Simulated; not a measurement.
# Cr2Ce2Se4O2, r2SCAN: a self-consistent calculation at fixed positions

Program: an electronic-structure code (development build), plane waves with its own PAW datasets. The cell is a known structure type with other elements put in, at an estimated volume. It was generated, and needn't be a real material.

## Input

Lengths are in Å, energies in eV and positions fractional. Keys for the starting density, mixing and convergence are left out.

```yaml
crystal:
  lattice:
    - [0.0, 0.0, 3.832833]
    - [0.01005, -8.229764, 0.0]
    - [5.96092, 0.0, 1.916416]
  atoms:
    - { symbol: Cr, position: [0.5, 0.5, 0.0] }
    - { symbol: Cr, position: [0.0, 0.0, 0.0] }
    - { symbol: Ce, position: [0.26555, 0.79203, 0.4689] }
    - { symbol: Ce, position: [0.73445, 0.20797, 0.5311] }
    - { symbol: Se, position: [0.5426, 0.8019, 0.9148] }
    - { symbol: Se, position: [0.4574, 0.1981, 0.0852] }
    - { symbol: O, position: [0.8348, 0.9404, 0.3304] }
    - { symbol: O, position: [0.1652, 0.0596, 0.6696] }
    - { symbol: Se, position: [0.865, 0.5299, 0.27] }
    - { symbol: Se, position: [0.135, 0.4701, 0.73] }
kpoints:
  mp_grid: { grid: [5, 3, 3], shift: [0.0, 0.5, 0.5] }
magnetization:
  spin_polarized: false
scf:
  occupations: { method: fermi_dirac, width: 0.0313 }
  lower_state_search: standard
hamiltonian:
  pseudopotentials: { kind: paw }
  xc: r2scan
basis:
  ecutwfc: 500
```

## Result

- Free energy: -43005.2115 eV per cell, -4300.5212 eV per atom (its zero depends on the PAW datasets)
- Energy extrapolated to zero smearing: -43005.1666 eV per cell
- Valence electrons: 128
- k-points at the start of the run: 23
- Spin: not polarised

Electrons near each atom are the smooth valence density's integral over a sphere (radii in Å: Cr 1.40, Ce 1.40, Se 1.40, O 0.95). The spheres may overlap, only waves up to 11 Å⁻¹ are summed, and the values aren't ionic charges.

| Atom | Electrons |
|---|---|
| Cr 1 | 13.36 |
| Cr 2 | 13.44 |
| Ce 3 | 9.21 |
| Ce 4 | 9.21 |
| Se 5 | 15.15 |
| Se 6 | 15.15 |
| O 7 | 5.69 |
| O 8 | 5.69 |
| Se 9 | 15.17 |
| Se 10 | 15.17 |

Long-wave Fourier components of the smooth valence density, as its integral over the cell times exp(-iG·r), in electrons:

| h k l | d, Å | Re | Im |
|---|---|---|---|
| 0 1 0 | 8.230 | -3.87 | 0.00 |
| 0 0 1 | 5.961 | 22.8 | 0.00 |
| 0 1 1 | 4.830 | 0.26 | 0.00 |
| 0 1 -1 | 4.825 | 3.59 | 0.00 |
| 0 2 0 | 4.115 | 21.4 | 0.00 |
| 1 0 1 | 3.649 | -3.46 | 0.00 |
| 1 0 0 | 3.649 | -3.46 | 0.00 |
| 0 2 1 | 3.388 | -2.07 | 0.00 |
| 0 2 -1 | 3.385 | 16.1 | 0.00 |
| 1 1 1 | 3.336 | 3.75 | 0.00 |
| 1 -1 0 | 3.336 | 3.75 | 0.00 |
| 1 1 0 | 3.335 | -0.07 | 0.00 |
| 1 -1 1 | 3.335 | -0.07 | 0.00 |
| 0 0 2 | 2.981 | 11.6 | 0.00 |

This state isn't known to be the ground state.
